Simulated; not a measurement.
# NdPd3, PBE: a self-consistent calculation at fixed positions

Program: an electronic-structure code (development build), plane waves with its own PAW datasets. The cell matches entry 1539751 of the Crystallography Open Database, at 0.985 times its volume per atom.

## Input

Lengths are in Å, energies in eV and positions fractional. Keys for the starting density, mixing and convergence are left out.

```yaml
crystal:
  lattice:
    - [4.10387791, 0.0, 0.0]
    - [0.0, 4.10387791, 0.0]
    - [0.0, 0.0, 4.10387791]
  atoms:
    - { symbol: Nd, position: [0.0, 0.0, 0.0] }
    - { symbol: Pd, position: [0.0, 0.5, 0.5] }
    - { symbol: Pd, position: [0.5, 0.0, 0.5] }
    - { symbol: Pd, position: [0.5, 0.5, 0.0] }
kpoints:
  mp_grid: { grid: [5, 5, 5], shift: [0.5, 0.5, 0.5] }
magnetization:
  spin_polarized: true
scf:
  occupations: { method: fermi_dirac, width: 0.0121 }
hamiltonian:
  pseudopotentials: { kind: paw }
  xc: pbe
basis:
  ecutwfc: 420
```

## Result

- Free energy: -28252.3901 eV per cell, -7063.0975 eV per atom (its zero depends on the PAW datasets)
- Energy extrapolated to zero smearing: -28252.3898 eV per cell
- Valence electrons: 68
- k-points at the start of the run: 63 (the crystal's symmetry wasn't imposed)
- Spin: collinear
- Total spin moment of the cell: about 3.0 μB

Electrons near each atom are the smooth valence density's integral over a sphere (radii in Å: Nd 1.40, Pd 1.40). The spheres may overlap, only waves up to 11 Å⁻¹ are summed, and the values aren't ionic charges. The spin moments are the program's own, from other spheres that don't overlap.

| Atom | Electrons | Spin moment, μB |
|---|---|---|
| Nd 1 | 11.77 | 2.97 |
| Pd 2 | 17.36 | -0.04 |
| Pd 3 | 17.36 | -0.04 |
| Pd 4 | 17.36 | -0.03 |

Long-wave Fourier components of the smooth valence density, as its integral over the cell times exp(-iG·r), in electrons:

| h k l | d, Å | Re | Im |
|---|---|---|---|
| 0 0 1 | 4.104 | -5.14 | 0.00 |
| 0 1 0 | 4.104 | -5.15 | 0.00 |
| 1 0 0 | 4.104 | -5.15 | 0.00 |
| 0 1 1 | 2.902 | -5.06 | 0.00 |
| 0 1 -1 | 2.902 | -5.06 | 0.00 |
| 1 0 1 | 2.902 | -5.06 | 0.00 |
| 1 0 -1 | 2.902 | -5.06 | 0.00 |
| 1 1 0 | 2.902 | -5.06 | 0.00 |
| 1 -1 0 | 2.902 | -5.06 | 0.00 |
| 1 1 1 | 2.369 | 32.3 | 0.00 |
| 1 1 -1 | 2.369 | 32.3 | 0.00 |
| 1 -1 1 | 2.369 | 32.3 | 0.00 |
| 1 -1 -1 | 2.369 | 32.3 | 0.00 |
| 0 0 2 | 2.052 | 26.4 | 0.00 |

This state isn't known to be the ground state. An open f shell has many self-consistent states, and a run often ends in a higher one.
